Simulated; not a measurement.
# Ti, r2SCAN: a self-consistent calculation at fixed positions

Program: an electronic-structure code (development build), plane waves with its own PAW datasets. The system is an isolated atom, molecule or cluster in a periodic box.

## Input

Lengths are in Å, energies in eV and positions fractional. Keys for the starting density, mixing and convergence are left out.

```yaml
crystal:
  lattice:
    - [10.01981, 0.0, 0.0]
    - [0.0, 11.694999, 0.0]
    - [0.0, 0.0, 9.028448]
  atoms:
    - { symbol: Ti, position: [0.868547, 0.128434, 0.425575] }
kpoints:
  mp_grid: { grid: [1, 1, 1], shift: [0.0, 0.0, 0.0] }
magnetization:
  spin_polarized: false
scf:
  occupations: { method: fermi_dirac }
  lower_state_search: "off"
hamiltonian:
  pseudopotentials: { kind: paw }
  xc: r2scan
basis:
  ecutwfc: 500
```

## Result

- Free energy: -2497.6051 eV per cell, -2497.6051 eV per atom (its zero depends on the PAW datasets)
- Energy extrapolated to zero smearing: -2497.3467 eV per cell
- Valence electrons: 12
- k-points at the start of the run: 1
- Spin: not polarised

Electrons near each atom are the smooth valence density's integral over a sphere (radii in Å: Ti 1.40). The spheres may overlap, only waves up to 11 Å⁻¹ are summed, and the values aren't ionic charges.

| Atom | Electrons |
|---|---|
| Ti 1 | 10.24 |

Long-wave Fourier components of the smooth valence density, as its integral over the cell times exp(-iG·r), in electrons:

| h k l | d, Å | Re | Im |
|---|---|---|---|
| 0 1 0 | 11.695 | 7.89 | -8.24 |
| 1 0 0 | 10.020 | 7.60 | 8.24 |
| 0 0 1 | 9.028 | -9.86 | -4.98 |
| 1 1 0 | 7.609 | 10.7 | 0.20 |
| 1 -1 0 | 7.609 | -0.67 | 10.7 |
| 0 1 1 | 7.147 | -9.96 | 3.52 |
| 0 1 -1 | 7.147 | -3.08 | 10.1 |
| 1 0 1 | 6.707 | -2.85 | -10.0 |
| 1 0 -1 | 6.707 | -9.75 | -3.65 |
| 0 2 0 | 5.848 | -0.43 | -10.0 |
| 1 1 1 | 5.818 | -8.84 | -4.68 |
| 1 1 -1 | 5.818 | -9.01 | 4.34 |
| 1 -1 1 | 5.818 | 5.05 | -8.63 |
| 1 -1 -1 | 5.818 | -3.94 | -9.19 |

A later search on this cell and these settings reached a state 203 meV per atom lower, so the state above isn't the ground state.
